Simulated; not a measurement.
# Tm3Nb, PBE: a self-consistent calculation at fixed positions

Program: an electronic-structure code (development build), plane waves with its own PAW datasets. The cell is a known structure type with other elements put in, at an estimated volume. It was generated, and needn't be a real material.

## Input

Lengths are in Å, energies in eV and positions fractional. Keys for the starting density, mixing and convergence are left out.

```yaml
crystal:
  lattice:
    - [4.55502977, 0.0, 0.0]
    - [0.0, 4.55502977, 0.0]
    - [0.0, 0.0, 4.55502977]
  atoms:
    - { symbol: Tm, position: [0.0, 0.5, 0.5], spin: 2, spin_axis: [1.0, 0.0, 0.0] }
    - { symbol: Tm, position: [0.5, 0.0, 0.5], spin: 2, spin_axis: [1.0, 0.0, 0.0] }
    - { symbol: Tm, position: [0.5, 0.5, 0.0], spin: 2, spin_axis: [1.0, 0.0, 0.0] }
    - { symbol: Nb, position: [0.0, 0.0, 0.0], spin: 1, spin_axis: [1.0, 0.0, 0.0] }
kpoints:
  mp_grid: { grid: [4, 4, 4], shift: [0.5, 0.5, 0.5] }
magnetization:
  noncollinear: true
  spin_orbit: false
  spin_spiral: { q: [0.0, 0.0, 0.0] }
scf:
  occupations: { method: fermi_dirac }
hamiltonian:
  pseudopotentials: { kind: paw }
  xc: pbe
basis:
  ecutwfc: 420
```

## Result

- Free energy: -43285.6636 eV per cell, -10821.4159 eV per atom (its zero depends on the PAW datasets)
- Energy extrapolated to zero smearing: -43285.3305 eV per cell
- Valence electrons: 82
- k-points at the start of the run: 4
- Spin: spinor wavefunctions

Electrons near each atom are the smooth valence density's integral over a sphere (radii in Å: Tm 1.40, Nb 1.40). The spheres may overlap, only waves up to 11 Å⁻¹ are summed, and the values aren't ionic charges. The spin moments are the program's own, under a smooth weight round each atom that overlaps its neighbours', so an atom can show some of a neighbour's spin and they needn't add up to the total. Each is in the spiral's frame at its atom.

| Atom | Electrons | Spin moment (x, y, z), μB |
|---|---|---|
| Tm 1 | 21.04 | 1.33, 0.00, 0.00 |
| Tm 2 | 21.04 | 1.33, 0.00, 0.00 |
| Tm 3 | 21.04 | 1.33, 0.00, 0.00 |
| Nb 4 | 11.28 | 0.05, 0.00, 0.00 |

Long-wave Fourier components of the smooth valence density, as its integral over the cell times exp(-iG·r), in electrons:

| h k l | d, Å | Re | Im |
|---|---|---|---|
| 0 0 1 | 4.555 | -9.38 | 0.00 |
| 0 1 0 | 4.555 | -9.38 | 0.00 |
| 1 0 0 | 4.555 | -9.38 | 0.00 |
| 0 1 1 | 3.221 | -9.09 | 0.00 |
| 0 1 -1 | 3.221 | -9.09 | 0.00 |
| 1 0 1 | 3.221 | -9.09 | 0.00 |
| 1 0 -1 | 3.221 | -9.09 | 0.00 |
| 1 1 0 | 3.221 | -9.09 | 0.00 |
| 1 -1 0 | 3.221 | -9.09 | 0.00 |
| 1 1 1 | 2.630 | 49.1 | 0.00 |
| 1 1 -1 | 2.630 | 49.1 | 0.00 |
| 1 -1 1 | 2.630 | 49.1 | 0.00 |
| 1 -1 -1 | 2.630 | 49.1 | 0.00 |
| 0 0 2 | 2.277 | 43.7 | 0.00 |

A later search on this cell and these settings reached a state 3.5 meV per atom lower, so the state above isn't the ground state. An open f shell has many self-consistent states, and a run often ends in a higher one.
